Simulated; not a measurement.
# O4Bi2K2, a composed functional: a self-consistent calculation at fixed positions

Program: an electronic-structure code (development build), plane waves with its own PAW datasets. The cell is strained, with displaced atoms. It was generated, and needn't be a real material.

## Input

Lengths are in Å, energies in eV and positions fractional. Keys for the starting density, mixing and convergence are left out.

```yaml
crystal:
  lattice:
    - [3.983813, 3.982704, -0.013521]
    - [4.020566, -4.019122, 0.0173]
    - [3.492377, 0.003213, -4.957864]
  atoms:
    - { symbol: O, position: [0.543403, 0.911798, 0.709419] }
    - { symbol: O, position: [0.085742, 0.458404, 0.817137] }
    - { symbol: O, position: [0.446382, 0.106787, 0.296652] }
    - { symbol: O, position: [0.921805, 0.522104, 0.19394] }
    - { symbol: Bi, position: [0.119176, 0.875166, 0.785732] }
    - { symbol: Bi, position: [0.870375, 0.176596, 0.297723] }
    - { symbol: K, position: [0.631613, 0.376569, 0.773384] }
    - { symbol: K, position: [0.363975, 0.628747, 0.264889] }
kpoints:
  mp_grid: { grid: [4, 4, 4], shift: [0.0, 0.5, 0.5] }
magnetization:
  spin_polarized: false
scf:
  occupations: { method: fermi_dirac }
  lower_state_search: "off"
hamiltonian:
  pseudopotentials: { kind: paw }
  xc:
    exchange: { pbe: { weight: 1.0, kappa: 0.762, mu: 0.2326 } }
    correlation: pbe
basis:
  ecutwfc: 420
```

## Result

- Free energy: -30185.5925 eV per cell, -3773.1991 eV per atom (its zero depends on the PAW datasets)
- Energy extrapolated to zero smearing: -30185.5896 eV per cell
- Valence electrons: 72
- k-points at the start of the run: 32
- Spin: not polarised

Electrons near each atom are the smooth valence density's integral over a sphere (radii in Å: O 0.95, Bi 1.40, K 1.40). The spheres may overlap, only waves up to 11 Å⁻¹ are summed, and the values aren't ionic charges.

| Atom | Electrons |
|---|---|
| O 1 | 5.57 |
| O 2 | 5.54 |
| O 3 | 5.50 |
| O 4 | 5.86 |
| Bi 5 | 12.66 |
| Bi 6 | 13.23 |
| K 7 | 7.88 |
| K 8 | 7.87 |

Long-wave Fourier components of the smooth valence density, as the integral over the cell of the density times exp(-iG·r), in electrons:

| h k l | d, Å | Re | Im |
|---|---|---|---|
| 0 1 0 | 5.096 | 1.56 | -3.24 |
| 1 0 0 | 5.037 | 5.79 | -0.21 |
| 0 0 1 | 4.959 | 0.69 | 0.10 |
| 0 1 1 | 4.762 | -17.9 | 6.73 |
| 1 0 1 | 4.755 | 12.4 | -2.73 |
| 1 -1 0 | 4.001 | -17.9 | -0.47 |
| 1 1 1 | 3.981 | -3.75 | 1.10 |
| 1 1 0 | 3.273 | 9.20 | -2.27 |
| 1 -1 1 | 3.126 | 12.7 | -1.46 |
| 1 -1 -1 | 3.102 | -13.0 | -7.79 |
| 1 1 2 | 2.960 | -11.5 | 11.1 |
| 0 1 -1 | 2.959 | 2.84 | -0.13 |
| 1 0 -1 | 2.937 | 0.15 | -2.01 |
| 0 2 1 | 2.834 | -29.8 | 10.3 |

This state isn't known to be the ground state.
